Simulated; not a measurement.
# Pd3Gd, r2SCAN: a self-consistent calculation at fixed positions

Program: an electronic-structure code (development build), plane waves with its own PAW datasets. The cell is a crystal's, with a point defect. It was generated, and needn't be a real material.

## Input

Lengths are in Å, energies in eV and positions fractional. Keys for the starting density, mixing and convergence are left out.

```yaml
crystal:
  lattice:
    - [4.167396, -0.000827, 0.002264]
    - [-0.000827, 4.164219, 0.002675]
    - [0.002264, 0.002675, 4.162933]
  atoms:
    - { symbol: Pd, position: [0.003823, 0.581181, 0.504949] }
    - { symbol: Pd, position: [0.508794, 0.972369, 0.456819] }
    - { symbol: Pd, position: [0.43676, 0.522009, 0.981973] }
    - { symbol: Gd, position: [0.971811, 0.081512, 0.992616] }
kpoints:
  mp_grid: { grid: [4, 4, 4], shift: [0.5, 0.5, 0.5] }
magnetization:
  spin_polarized: false
scf:
  occupations: { method: fermi_dirac }
  lower_state_search: standard
hamiltonian:
  pseudopotentials: { kind: paw }
  xc: r2scan
basis:
  ecutwfc: 500
```

## Result

- Free energy: -30297.8234 eV per cell, -7574.4558 eV per atom (its zero depends on the PAW datasets)
- Energy extrapolated to zero smearing: -30297.6985 eV per cell
- Valence electrons: 72
- k-points at the start of the run: 32
- Spin: not polarised

Electrons near each atom are the smooth valence density's integral over a sphere (radii in Å: Pd 1.40, Gd 1.40). The spheres may overlap, only waves up to 11 Å⁻¹ are summed, and the values aren't ionic charges.

| Atom | Electrons |
|---|---|
| Pd 1 | 17.39 |
| Pd 2 | 17.37 |
| Pd 3 | 17.37 |
| Gd 4 | 15.98 |

Long-wave Fourier components of the smooth valence density, as its integral over the cell times exp(-iG·r), in electrons:

| h k l | d, Å | Re | Im |
|---|---|---|---|
| 1 0 0 | 4.167 | -0.20 | -2.76 |
| 0 1 0 | 4.164 | -1.08 | 4.92 |
| 0 0 1 | 4.163 | -0.69 | -1.17 |
| 1 0 1 | 2.947 | -0.19 | -0.24 |
| 1 -1 0 | 2.946 | -3.49 | 9.70 |
| 0 1 1 | 2.946 | -2.78 | -15.3 |
| 1 1 0 | 2.945 | -0.45 | 4.10 |
| 1 0 -1 | 2.944 | -1.40 | -5.70 |
| 0 1 -1 | 2.942 | -3.61 | -6.79 |
| 1 1 1 | 2.406 | 33.6 | -0.42 |
| 1 -1 -1 | 2.405 | 31.9 | 9.08 |
| 1 -1 1 | 2.405 | 31.7 | 15.9 |
| 1 1 -1 | 2.402 | 34.7 | -7.75 |
| 2 0 0 | 2.084 | 27.8 | 6.78 |

This state isn't known to be the ground state.
